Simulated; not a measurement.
# Mn2, PBE: a self-consistent calculation at fixed positions

Program: an electronic-structure code (development build), plane waves with its own PAW datasets. The cell is a known structure type with other elements put in, at an estimated volume. It was generated, and needn't be a real material.

## Input

Lengths are in Å, energies in eV and positions fractional. Keys for the starting density, mixing and convergence are left out.

```yaml
crystal:
  lattice:
    - [2.56232978, 0.04433058, 0.03216435]
    - [-1.25280058, 2.25578524, 0.01248882]
    - [0.07826856, -0.02101237, 4.15091436]
  atoms:
    - { symbol: Mn, position: [0.331022154, 0.653615495, 0.265235089], spin: 3.18, spin_axis: [0.0, 0.0, 1.0] }
    - { symbol: Mn, position: [0.736056591, 0.343665726, 0.765191011], spin: 3.18, spin_axis: [1.0, 0.0, 0.0] }
kpoints:
  mp_grid: { grid: [8, 8, 4], shift: [0.5, 0.0, 0.0] }
magnetization:
  noncollinear: true
  spin_orbit: false
scf:
  occupations: { method: fermi_dirac }
hamiltonian:
  pseudopotentials: { kind: paw }
  xc: pbe
basis:
  ecutwfc: 420
```

## Result

The moments were held by a constraint that the input above leaves out: spin_locking {"lock_directions": true}.

- Free energy: -7797.3408 eV per cell, -3898.6704 eV per atom (its zero depends on the PAW datasets)
- Energy extrapolated to zero smearing: -7797.2823 eV per cell
- Valence electrons: 30
- k-points at the start of the run: 128
- Spin: spinor wavefunctions
- Total spin moment of the cell: about (0.1, 0.0, 0.1) μB

Electrons near each atom are the smooth valence density's integral over a sphere (radii in Å: Mn 1.40). The spheres may overlap, only waves up to 11 Å⁻¹ are summed, and the values aren't ionic charges. The spin moments are the program's own, under a smooth weight round each atom that overlaps its neighbours', so an atom can show some of a neighbour's spin and they needn't add up to the total.

| Atom | Electrons | Spin moment (x, y, z), μB |
|---|---|---|
| Mn 1 | 14.86 | 0.00, 0.00, 0.06 |
| Mn 2 | 14.86 | 0.06, 0.00, 0.00 |

Long-wave Fourier components of the smooth valence density, as its integral over the cell times exp(-iG·r), in electrons:

| h k l | d, Å | Re | Im |
|---|---|---|---|
| 0 1 0 | 2.277 | -9.48 | -0.08 |
| 1 0 0 | 2.261 | -4.79 | 1.02 |
| 1 -1 0 | 2.204 | -9.98 | 2.22 |
| 0 0 2 | 2.075 | -15.1 | 2.92 |
| 1 0 1 | 2.011 | -13.6 | 4.30 |
| 0 1 1 | 2.002 | 12.2 | -1.07 |
| 0 1 -1 | 1.991 | -12.1 | -1.27 |
| 1 -1 1 | 1.966 | 10.8 | -3.52 |
| 1 0 -1 | 1.960 | 13.8 | -1.59 |
| 1 -1 -1 | 1.928 | -11.0 | 1.37 |
| 1 0 2 | 1.553 | 2.98 | -1.26 |
| 0 1 2 | 1.539 | 5.93 | -1.09 |
| 1 -1 2 | 1.529 | 6.09 | -2.65 |
| 0 1 -2 | 1.528 | 5.86 | 1.19 |
